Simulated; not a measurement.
# Th2Se6Mn2, PBEsol with spin-orbit coupling: a self-consistent calculation at fixed positions

Program: an electronic-structure code (development build), plane waves with its own PAW datasets. The cell is strained, with displaced atoms. It was generated, and needn't be a real material.

## Input

Lengths are in Å, energies in eV and positions fractional. Keys for the starting density, mixing and convergence are left out.

```yaml
crystal:
  lattice:
    - [4.031213, 0.071295, 0.006418]
    - [1.902439, -6.540654, -0.058523]
    - [-0.014791, -0.089626, -9.272854]
  atoms:
    - { symbol: Th, position: [0.759068, 0.506326, 0.754381] }
    - { symbol: Th, position: [0.263158, 0.505217, 0.227037] }
    - { symbol: Se, position: [0.10376, 0.830105, 0.760906] }
    - { symbol: Se, position: [0.921718, 0.193437, 0.252152] }
    - { symbol: Mn, position: [0.964972, 0.013585, 0.01236] }
    - { symbol: Mn, position: [0.003345, 0.002951, 0.481079] }
    - { symbol: Se, position: [0.373064, 0.281852, 0.930521] }
    - { symbol: Se, position: [0.626845, 0.720563, 0.434235] }
    - { symbol: Se, position: [0.666699, 0.68423, 0.05669] }
    - { symbol: Se, position: [0.385241, 0.300108, 0.578397] }
kpoints:
  mp_grid: { grid: [5, 3, 2], shift: [0.5, 0.5, 0.5] }
magnetization:
  noncollinear: true
  spin_orbit: true
scf:
  occupations: { method: gaussian, width: 0.0353 }
hamiltonian:
  pseudopotentials: { kind: paw_fr }
  xc: pbesol
basis:
  ecutwfc: 420
```

## Result

- Free energy: -66545.3062 eV per cell, -6654.5306 eV per atom (its zero depends on the PAW datasets)
- Energy extrapolated to zero smearing: -66545.2972 eV per cell
- Valence electrons: 150
- k-points at the start of the run: 15
- Spin: spinor wavefunctions, with every site's spin moment under 0.01 μB

Electrons near each atom are the smooth valence density's integral over a sphere (radii in Å: Th 1.40, Se 1.40, Mn 1.40). The spheres may overlap, only waves up to 11 Å⁻¹ are summed, and the values aren't ionic charges.

| Atom | Electrons |
|---|---|
| Th 1 | 8.50 |
| Th 2 | 8.53 |
| Se 3 | 15.03 |
| Se 4 | 15.18 |
| Mn 5 | 14.04 |
| Mn 6 | 13.99 |
| Se 7 | 15.05 |
| Se 8 | 14.94 |
| Se 9 | 15.15 |
| Se 10 | 15.00 |

Long-wave Fourier components of the smooth valence density, as its integral over the cell times exp(-iG·r), in electrons:

| h k l | d, Å | Re | Im |
|---|---|---|---|
| 0 0 1 | 9.272 | 3.37 | -0.49 |
| 0 1 0 | 6.572 | 5.28 | -2.11 |
| 0 1 1 | 5.410 | -6.09 | -2.12 |
| 0 1 -1 | 5.314 | 0.90 | -0.09 |
| 0 0 2 | 4.636 | 19.3 | 1.75 |
| 1 0 0 | 3.891 | 10.9 | 3.25 |
| 0 1 2 | 3.823 | 11.3 | 7.93 |
| 1 1 0 | 3.815 | 17.7 | -0.56 |
| 0 1 -2 | 3.755 | 17.6 | -4.36 |
| 1 0 -1 | 3.598 | -14.8 | 7.61 |
| 1 0 1 | 3.577 | 20.2 | -2.29 |
| 1 1 1 | 3.532 | -21.1 | 1.03 |
| 1 1 -1 | 3.525 | 17.8 | 3.35 |
| 0 2 0 | 3.286 | -22.6 | -2.06 |

A later search on this cell and these settings reached a state 489 meV per atom lower, so the state above isn't the ground state.
